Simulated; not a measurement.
# Pd4Sm4Pb2, PBE: a self-consistent calculation at fixed positions

Program: an electronic-structure code (development build), plane waves with its own PAW datasets. The cell matches entry 1532873 of the Crystallography Open Database, at 0.984 times its volume per atom.

## Input

Lengths are in Å, energies in eV and positions fractional. Keys for the starting density, mixing and convergence are left out.

```yaml
crystal:
  lattice:
    - [7.765609, 0.0, 0.0]
    - [0.0, 7.765609, 0.0]
    - [0.0, 0.0, 3.737605]
  atoms:
    - { symbol: Pd, position: [0.3745, 0.8745, 0.0] }
    - { symbol: Pd, position: [0.1255, 0.3745, 0.0] }
    - { symbol: Pd, position: [0.6255, 0.1255, 0.0] }
    - { symbol: Pd, position: [0.8745, 0.6255, 0.0] }
    - { symbol: Sm, position: [0.176, 0.676, 0.5] }
    - { symbol: Sm, position: [0.324, 0.176, 0.5] }
    - { symbol: Sm, position: [0.824, 0.324, 0.5] }
    - { symbol: Sm, position: [0.676, 0.824, 0.5] }
    - { symbol: Pb, position: [0.0, 0.0, 0.0] }
    - { symbol: Pb, position: [0.5, 0.5, 0.0] }
kpoints:
  mp_grid: { grid: [3, 3, 5], shift: [0.5, 0.5, 0.0] }
magnetization:
  spin_polarized: false
scf:
  occupations: { method: fermi_dirac }
  lower_state_search: "off"
hamiltonian:
  pseudopotentials: { kind: paw }
  xc: pbe
basis:
  ecutwfc: 420
```

## Result

- Free energy: -84672.1008 eV per cell, -8467.2101 eV per atom (its zero depends on the PAW datasets)
- Energy extrapolated to zero smearing: -84670.5481 eV per cell
- Valence electrons: 164
- k-points at the start of the run: 9
- Spin: not polarised

Electrons near each atom are the smooth valence density's integral over a sphere (radii in Å: Pd 1.40, Sm 1.40, Pb 1.40). The spheres may overlap, only waves up to 11 Å⁻¹ are summed, and the values aren't ionic charges.

| Atom | Electrons |
|---|---|
| Pd 1 | 17.38 |
| Pd 2 | 17.38 |
| Pd 3 | 17.38 |
| Pd 4 | 17.38 |
| Sm 5 | 13.78 |
| Sm 6 | 13.78 |
| Sm 7 | 13.78 |
| Sm 8 | 13.78 |
| Pb 9 | 12.11 |
| Pb 10 | 12.11 |

Long-wave Fourier components of the smooth valence density, as its integral over the cell times exp(-iG·r), in electrons:

| h k l | d, Å | Re | Im |
|---|---|---|---|
| 1 1 0 | 5.491 | -18.9 | 0.00 |
| 1 -1 0 | 5.491 | -18.9 | 0.00 |
| 0 2 0 | 3.883 | -7.18 | 0.00 |
| 2 0 0 | 3.883 | -7.18 | 0.00 |
| 0 0 1 | 3.738 | 30.7 | 0.00 |
| 1 2 0 | 3.473 | 8.45 | 0.00 |
| 1 -2 0 | 3.473 | -8.45 | 0.00 |
| 2 1 0 | 3.473 | -8.45 | 0.00 |
| 2 -1 0 | 3.473 | 8.45 | 0.00 |
| 1 1 1 | 3.090 | -1.10 | 0.00 |
| 1 1 -1 | 3.090 | -1.10 | 0.00 |
| 1 -1 1 | 3.090 | -1.10 | 0.00 |
| 1 -1 -1 | 3.090 | -1.10 | 0.00 |
| 2 2 0 | 2.746 | 24.9 | 0.00 |

This state isn't known to be the ground state.
